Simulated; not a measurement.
# VGe7O16, PBE +U: a self-consistent calculation at fixed positions

Program: an electronic-structure code (development build), plane waves with its own PAW datasets. The cell is a crystal's, with a point defect. It was generated, and needn't be a real material.

## Input

Lengths are in Å, energies in eV and positions fractional. Keys for the starting density, mixing and convergence are left out.

```yaml
crystal:
  lattice:
    - [4.42034819, 4.42034819, 0.0]
    - [-4.42034819, 4.42034819, 0.0]
    - [0.0, 0.0, 5.83485961]
  atoms:
    - { symbol: V, position: [0.0, 0.0, 0.0], spin: 1.0 }
    - { symbol: Ge, position: [0.0, 0.0, 0.5] }
    - { symbol: Ge, position: [0.5, 0.5, 0.0] }
    - { symbol: Ge, position: [0.5, 0.5, 0.5] }
    - { symbol: Ge, position: [0.5, 0.0, 0.25] }
    - { symbol: Ge, position: [0.5, 0.0, 0.75] }
    - { symbol: Ge, position: [0.0, 0.5, 0.25] }
    - { symbol: Ge, position: [0.0, 0.5, 0.75] }
    - { symbol: O, position: [0.304, 0.0, 0.0] }
    - { symbol: O, position: [0.304, 0.0, 0.5] }
    - { symbol: O, position: [0.804, 0.5, 0.0] }
    - { symbol: O, position: [0.804, 0.5, 0.5] }
    - { symbol: O, position: [0.696, 0.0, 0.0] }
    - { symbol: O, position: [0.696, 0.0, 0.5] }
    - { symbol: O, position: [0.196, 0.5, 0.0] }
    - { symbol: O, position: [0.196, 0.5, 0.5] }
    - { symbol: O, position: [0.5, 0.696, 0.25] }
    - { symbol: O, position: [0.5, 0.696, 0.75] }
    - { symbol: O, position: [0.0, 0.196, 0.25] }
    - { symbol: O, position: [0.0, 0.196, 0.75] }
    - { symbol: O, position: [0.5, 0.304, 0.25] }
    - { symbol: O, position: [0.5, 0.304, 0.75] }
    - { symbol: O, position: [0.0, 0.804, 0.25] }
    - { symbol: O, position: [0.0, 0.804, 0.75] }
kpoints:
  mp_grid: { grid: [3, 3, 3], shift: [0.5, 0.5, 0.5] }
magnetization:
  spin_polarized: true
scf:
  occupations: { method: fermi_dirac, width: 0.0281 }
hamiltonian:
  pseudopotentials: { kind: paw }
  xc: pbe
  hubbard:
    projectors: all-electron-ortho-atomic
    sites: [{ species: V, l: d, u_eff: 2.67 }]
basis:
  ecutwfc: 420
```

## Result

- Free energy: -42054.5487 eV per cell, -1752.2729 eV per atom (its zero depends on the PAW datasets)
- Energy extrapolated to zero smearing: -42054.5487 eV per cell
- Valence electrons: 207
- k-points at the start of the run: 8
- Spin: collinear

Electrons near each atom are the smooth valence density's integral over a sphere (radii in Å: V 1.40, Ge 1.40, O 0.95). The spheres may overlap, only waves up to 11 Å⁻¹ are summed, and the values aren't ionic charges. The spin moments are the program's own, from other spheres that don't overlap.

| Atom | Electrons | Spin moment, μB |
|---|---|---|
| V 1 | 13.53 | 0.80 |
| Ge 2 | 14.35 | 0.01 |
| Ge 3 | 14.32 | 0.00 |
| Ge 4 | 14.32 | 0.00 |
| Ge 5 | 14.32 | 0.00 |
| Ge 6 | 14.32 | 0.00 |
| Ge 7 | 14.32 | 0.00 |
| Ge 8 | 14.32 | 0.00 |
| O 9 | 5.81 | -0.02 |
| O 10 | 5.81 | 0.01 |
| O 11 | 5.81 | 0.00 |
| O 12 | 5.81 | 0.00 |
| O 13 | 5.81 | -0.02 |
| O 14 | 5.81 | 0.01 |
| O 15 | 5.81 | 0.00 |
| O 16 | 5.81 | 0.00 |
| O 17 | 5.81 | 0.00 |
| O 18 | 5.81 | 0.00 |
| O 19 | 5.81 | -0.01 |
| O 20 | 5.81 | -0.01 |
| O 21 | 5.81 | 0.00 |
| O 22 | 5.81 | 0.00 |
| O 23 | 5.81 | -0.01 |
| O 24 | 5.81 | -0.01 |

Eigenvalues of the Hubbard occupation matrices (spin up; spin down):

- V 1 3d: 0.23 0.23 0.32 0.34 0.98; 0.07 0.18 0.18 0.30 0.31

Long-wave Fourier components of the smooth valence density, as its integral over the cell times exp(-iG·r), in electrons:

| h k l | d, Å | Re | Im |
|---|---|---|---|
| 0 1 0 | 6.251 | -1.09 | 0.00 |
| 1 0 0 | 6.251 | -1.02 | 0.00 |
| 0 0 1 | 5.835 | -1.10 | 0.00 |
| 1 1 0 | 4.420 | -1.14 | 0.00 |
| 1 -1 0 | 4.420 | -1.14 | 0.00 |
| 0 1 1 | 4.266 | -1.17 | 0.00 |
| 0 1 -1 | 4.266 | -1.17 | 0.00 |
| 1 0 1 | 4.266 | -1.15 | 0.00 |
| 1 0 -1 | 4.266 | -1.15 | 0.00 |
| 1 1 1 | 3.523 | -1.23 | 0.00 |
| 1 1 -1 | 3.523 | -1.23 | 0.00 |
| 1 -1 1 | 3.523 | -1.23 | 0.00 |
| 1 -1 -1 | 3.523 | -1.23 | 0.00 |
| 0 2 0 | 3.126 | 83.8 | 0.00 |

This state isn't known to be the ground state.
